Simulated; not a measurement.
# Sr2Ge4Cd4, r2SCAN: a self-consistent calculation at fixed positions

Program: an electronic-structure code (development build), plane waves with its own PAW datasets. The cell is strained, with displaced atoms. It was generated, and needn't be a real material.

## Input

Lengths are in Å, energies in eV and positions fractional. Keys for the starting density, mixing and convergence are left out.

```yaml
crystal:
  lattice:
    - [-0.021331, 8.953787, -0.022911]
    - [4.606754, -0.010666, 0.016944]
    - [2.276437, 2.247722, -5.886143]
  atoms:
    - { symbol: Sr, position: [0.007998, 0.964896, 0.011322] }
    - { symbol: Sr, position: [0.489163, 0.97931, 0.024071] }
    - { symbol: Ge, position: [0.195187, 0.423066, 0.241915] }
    - { symbol: Ge, position: [0.699045, 0.391253, 0.193893] }
    - { symbol: Ge, position: [0.326879, 0.617074, 0.772412] }
    - { symbol: Ge, position: [0.790028, 0.597522, 0.758374] }
    - { symbol: Cd, position: [0.354832, 0.234817, 0.518802] }
    - { symbol: Cd, position: [0.863112, 0.251227, 0.493178] }
    - { symbol: Cd, position: [0.121117, 0.734386, 0.522009] }
    - { symbol: Cd, position: [0.612739, 0.756455, 0.515749] }
kpoints:
  mp_grid: { grid: [2, 4, 3], shift: [0.0, 0.5, 0.5] }
magnetization:
  spin_polarized: false
scf:
  occupations: { method: fermi_dirac, width: 0.1021 }
  lower_state_search: "off"
hamiltonian:
  pseudopotentials: { kind: paw }
  xc: r2scan
basis:
  ecutwfc: 500
```

## Result

- Free energy: -57397.5407 eV per cell, -5739.7541 eV per atom (its zero depends on the PAW datasets)
- Energy extrapolated to zero smearing: -57397.4892 eV per cell
- Valence electrons: 156
- k-points at the start of the run: 12
- Spin: not polarised

Electrons near each atom are the smooth valence density's integral over a sphere (radii in Å: Sr 1.40, Ge 1.40, Cd 1.40). The spheres may overlap, only waves up to 11 Å⁻¹ are summed, and the values aren't ionic charges.

| Atom | Electrons |
|---|---|
| Sr 1 | 7.98 |
| Sr 2 | 7.98 |
| Ge 3 | 12.95 |
| Ge 4 | 12.88 |
| Ge 5 | 12.99 |
| Ge 6 | 12.99 |
| Cd 7 | 18.82 |
| Cd 8 | 18.77 |
| Cd 9 | 18.80 |
| Cd 10 | 18.89 |

Long-wave Fourier components of the smooth valence density, as its integral over the cell times exp(-iG·r), in electrons:

| h k l | d, Å | Re | Im |
|---|---|---|---|
| 1 0 0 | 8.355 | -2.46 | -1.19 |
| 1 0 1 | 5.918 | -0.91 | -1.08 |
| 0 0 1 | 5.889 | -48.0 | 4.41 |
| 0 1 0 | 4.301 | -23.9 | 3.96 |
| 0 1 1 | 4.279 | -22.0 | 0.37 |
| 2 0 1 | 4.192 | -15.2 | -0.96 |
| 2 0 0 | 4.178 | -25.1 | 0.54 |
| 1 0 -1 | 4.160 | -2.55 | 6.21 |
| 1 -1 0 | 4.049 | -4.25 | 1.23 |
| 1 1 1 | 4.025 | 9.63 | -0.52 |
| 1 1 0 | 3.633 | 0.70 | -2.94 |
| 1 -1 -1 | 3.624 | -1.70 | -9.46 |
| 2 -1 0 | 3.218 | -6.43 | -7.58 |
| 2 1 1 | 3.203 | -7.52 | -6.46 |

This state isn't known to be the ground state.
